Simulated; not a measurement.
# Ho2Sn4Co2Er4Sb4, a composed functional: a self-consistent calculation at fixed positions

Program: an electronic-structure code (development build), plane waves with its own PAW datasets. The cell is a stack of two films. It was generated, and needn't be a real material.

## Input

Lengths are in Å, energies in eV and positions fractional. Keys for the starting density, mixing and convergence are left out.

```yaml
crystal:
  lattice:
    - [4.247641, -0.03282, 0.060082]
    - [0.032979, -4.129537, -0.02254]
    - [0.300415, 0.112157, 21.697734]
  atoms:
    - { symbol: Ho, position: [0.695955, 0.51535, 0.155207] }
    - { symbol: Ho, position: [0.190446, 0.487053, 0.314202] }
    - { symbol: Sn, position: [0.209145, 0.500653, 0.009087] }
    - { symbol: Sn, position: [0.699664, 0.068744, 0.033042] }
    - { symbol: Sn, position: [0.693008, 0.916602, 0.273269] }
    - { symbol: Sn, position: [0.130445, 0.929992, 0.197701] }
    - { symbol: Co, position: [0.207113, 0.96901, 0.085322] }
    - { symbol: Co, position: [0.737566, 0.994753, 0.379048] }
    - { symbol: Er, position: [0.168457, 0.573138, 0.495026] }
    - { symbol: Er, position: [0.696804, 0.142654, 0.637233] }
    - { symbol: Er, position: [0.187073, 0.557326, 0.774359] }
    - { symbol: Er, position: [0.653776, 0.102228, 0.910798] }
    - { symbol: Sb, position: [0.667872, 0.157508, 0.502022] }
    - { symbol: Sb, position: [0.15121, 0.597564, 0.640139] }
    - { symbol: Sb, position: [0.643031, 0.109733, 0.773205] }
    - { symbol: Sb, position: [0.163068, 0.530084, 0.910442] }
kpoints:
  mp_grid: { grid: [4, 4, 1], shift: [0.5, 0.0, 0.0] }
magnetization:
  spin_polarized: false
scf:
  occupations: { method: fermi_dirac }
  lower_state_search: "off"
hamiltonian:
  pseudopotentials: { kind: paw }
  xc: { exchange: slater, correlation: pbe }
basis:
  ecutwfc: 420
```

## Result

- Free energy: -127644.9658 eV per cell, -7977.8104 eV per atom (its zero depends on the PAW datasets)
- Energy extrapolated to zero smearing: -127643.1439 eV per cell
- Valence electrons: 280
- k-points at the start of the run: 8
- Spin: not polarised

Electrons near each atom are the smooth valence density's integral over a sphere (radii in Å: Ho 1.40, Sn 1.40, Co 1.39, Er 1.40, Sb 1.40). The spheres may overlap, only waves up to 11 Å⁻¹ are summed, and the values aren't ionic charges.

| Atom | Electrons |
|---|---|
| Ho 1 | 19.01 |
| Ho 2 | 18.96 |
| Sn 3 | 12.83 |
| Sn 4 | 12.63 |
| Sn 5 | 12.70 |
| Sn 6 | 12.68 |
| Co 7 | 16.91 |
| Co 8 | 16.36 |
| Er 9 | 20.06 |
| Er 10 | 20.12 |
| Er 11 | 20.13 |
| Er 12 | 20.27 |
| Sb 13 | 13.32 |
| Sb 14 | 13.32 |
| Sb 15 | 13.34 |
| Sb 16 | 13.79 |

Long-wave Fourier components of the smooth valence density, as its integral over the cell times exp(-iG·r), in electrons:

| h k l | d, Å | Re | Im |
|---|---|---|---|
| 0 0 1 | 21.690 | 11.8 | -3.81 |
| 0 0 2 | 10.845 | 0.40 | -4.95 |
| 0 0 3 | 7.230 | 3.40 | 2.08 |
| 0 0 4 | 5.423 | 2.06 | -4.48 |
| 0 0 5 | 4.338 | -21.0 | 8.58 |
| 1 0 0 | 4.246 | 5.56 | 2.10 |
| 1 0 1 | 4.189 | -1.72 | -15.6 |
| 1 0 -1 | 4.145 | -9.93 | -1.86 |
| 0 1 0 | 4.129 | 1.14 | -9.24 |
| 0 1 -1 | 4.064 | -12.1 | 11.1 |
| 0 1 1 | 4.048 | 30.0 | -12.6 |
| 1 0 2 | 3.992 | -1.34 | -5.70 |
| 1 0 -2 | 3.917 | -1.84 | 0.78 |
| 0 1 -2 | 3.873 | 2.89 | -10.6 |

This state isn't known to be the ground state.
